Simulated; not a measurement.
# Co2Sb2S2, a composed functional: a self-consistent calculation at fixed positions

Program: an electronic-structure code (development build), plane waves with its own PAW datasets. The cell is strained, with displaced atoms. It was generated, and needn't be a real material.

## Input

Lengths are in Å, energies in eV and positions fractional. Keys for the starting density, mixing and convergence are left out.

```yaml
crystal:
  lattice:
    - [5.027203, 0.026642, -0.003147]
    - [0.031994, 5.901561, -0.015854]
    - [-0.00233, -0.009775, 3.671537]
  atoms:
    - { symbol: Co, position: [0.304442, 0.975919, 0.993215] }
    - { symbol: Co, position: [0.71082, 0.493512, 0.501753] }
    - { symbol: Sb, position: [0.047611, 0.369263, 0.029032] }
    - { symbol: Sb, position: [0.94518, 0.858106, 0.527638] }
    - { symbol: S, position: [0.467474, 0.63505, 0.963921] }
    - { symbol: S, position: [0.50555, 0.138438, 0.458209] }
kpoints:
  mp_grid: { grid: [4, 3, 5], shift: [0.0, 0.5, 0.0] }
magnetization:
  spin_polarized: false
scf:
  occupations: { method: fermi_dirac, width: 0.0111 }
  lower_state_search: "off"
hamiltonian:
  pseudopotentials: { kind: paw }
  xc: { exchange: { rpbe: 0.81, b88: 0.19 }, correlation: lda }
basis:
  ecutwfc: 420
```

## Result

- Free energy: -25273.4468 eV per cell, -4212.2411 eV per atom (its zero depends on the PAW datasets)
- Energy extrapolated to zero smearing: -25273.4456 eV per cell
- Valence electrons: 76
- k-points at the start of the run: 31
- Spin: not polarised

Electrons near each atom are the smooth valence density's integral over a sphere (radii in Å: Co 1.39, Sb 1.40, S 1.32). The spheres may overlap, only waves up to 11 Å⁻¹ are summed, and the values aren't ionic charges.

| Atom | Electrons |
|---|---|
| Co 1 | 17.03 |
| Co 2 | 16.97 |
| Sb 3 | 13.12 |
| Sb 4 | 13.13 |
| S 5 | 5.53 |
| S 6 | 5.44 |

Long-wave Fourier components of the smooth valence density, as its integral over the cell times exp(-iG·r), in electrons:

| h k l | d, Å | Re | Im |
|---|---|---|---|
| 0 1 0 | 5.901 | -0.91 | 2.23 |
| 1 0 0 | 5.027 | 5.23 | 0.20 |
| 1 1 0 | 3.847 | -3.72 | -22.0 |
| 1 -1 0 | 3.807 | -0.03 | -21.7 |
| 0 0 1 | 3.671 | -0.02 | 0.54 |
| 0 1 -1 | 3.125 | 13.8 | -8.65 |
| 0 1 1 | 3.110 | 6.83 | -5.40 |
| 1 0 -1 | 2.967 | -0.58 | -30.0 |
| 1 0 1 | 2.963 | -1.47 | -30.4 |
| 0 2 0 | 2.951 | 21.3 | 17.0 |
| 1 1 -1 | 2.662 | -11.3 | -16.7 |
| 1 1 1 | 2.650 | -12.7 | -11.9 |
| 1 -1 1 | 2.646 | -13.9 | 17.7 |
| 1 -1 -1 | 2.639 | -17.4 | 13.2 |

This state isn't known to be the ground state.
